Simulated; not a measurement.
# Sr2F2Bi2S4, PBE: a self-consistent calculation at fixed positions

Program: an electronic-structure code (development build), plane waves with its own PAW datasets. The cell is strained, with displaced atoms. It was generated, and needn't be a real material.

## Input

Lengths are in Å, energies in eV and positions fractional. Keys for the starting density, mixing and convergence are left out.

```yaml
crystal:
  lattice:
    - [4.161973, 0.054002, -0.149846]
    - [0.054002, 3.927316, 0.013256]
    - [-0.507471, 0.044892, 13.955536]
  atoms:
    - { symbol: Sr, position: [0.264309, 0.22641, 0.100173] }
    - { symbol: Sr, position: [0.749747, 0.740041, 0.900941] }
    - { symbol: F, position: [0.766542, 0.239814, 0.008332] }
    - { symbol: F, position: [0.244644, 0.756536, 0.998226] }
    - { symbol: Bi, position: [0.268755, 0.278574, 0.626144] }
    - { symbol: Bi, position: [0.768572, 0.738976, 0.37289] }
    - { symbol: S, position: [0.253903, 0.227768, 0.379048] }
    - { symbol: S, position: [0.747696, 0.734635, 0.61798] }
    - { symbol: S, position: [0.229944, 0.258665, 0.809901] }
    - { symbol: S, position: [0.737732, 0.731902, 0.182426] }
kpoints:
  mp_grid: { grid: [4, 5, 2], shift: [0.0, 0.0, 0.5] }
magnetization:
  spin_polarized: false
scf:
  occupations: { method: methfessel_paxton, width: 0.0981 }
  lower_state_search: "off"
hamiltonian:
  pseudopotentials: { kind: paw }
  xc: pbe
basis:
  ecutwfc: 420
```

## Result

- Free energy: -37118.2796 eV per cell, -3711.8280 eV per atom (its zero depends on the PAW datasets)
- Energy extrapolated to zero smearing: -37118.2796 eV per cell
- Valence electrons: 88
- k-points at the start of the run: 20
- Spin: not polarised

Electrons near each atom are the smooth valence density's integral over a sphere (radii in Å: Sr 1.40, F 0.96, Bi 1.40, S 1.32). The spheres may overlap, only waves up to 11 Å⁻¹ are summed, and the values aren't ionic charges.

| Atom | Electrons |
|---|---|
| Sr 1 | 8.10 |
| Sr 2 | 8.05 |
| F 3 | 6.74 |
| F 4 | 6.74 |
| Bi 5 | 12.65 |
| Bi 6 | 12.61 |
| S 7 | 5.24 |
| S 8 | 5.25 |
| S 9 | 5.31 |
| S 10 | 5.29 |

Long-wave Fourier components of the smooth valence density, as the integral over the cell of the density times exp(-iG·r), in electrons:

| h k l | d, Å | Re | Im |
|---|---|---|---|
| 0 0 1 | 13.928 | 5.22 | -0.38 |
| 0 0 2 | 6.964 | 11.5 | -0.96 |
| 0 0 3 | 4.643 | 21.6 | -1.06 |
| 1 0 0 | 4.153 | 0.29 | 0.00 |
| 1 0 -1 | 4.061 | -8.80 | 0.79 |
| 0 1 0 | 3.926 | -1.76 | 0.18 |
| 1 0 1 | 3.903 | 9.72 | -0.46 |
| 0 1 1 | 3.787 | 10.6 | -1.76 |
| 0 1 -1 | 3.771 | -5.81 | 2.01 |
| 1 0 -2 | 3.686 | 17.1 | -2.85 |
| 0 0 4 | 3.482 | -21.5 | -1.32 |
| 1 0 2 | 3.458 | -15.6 | 3.17 |
| 0 1 2 | 3.432 | -16.3 | 1.14 |
| 0 1 -2 | 3.408 | 18.6 | -0.42 |

This state isn't known to be the ground state.
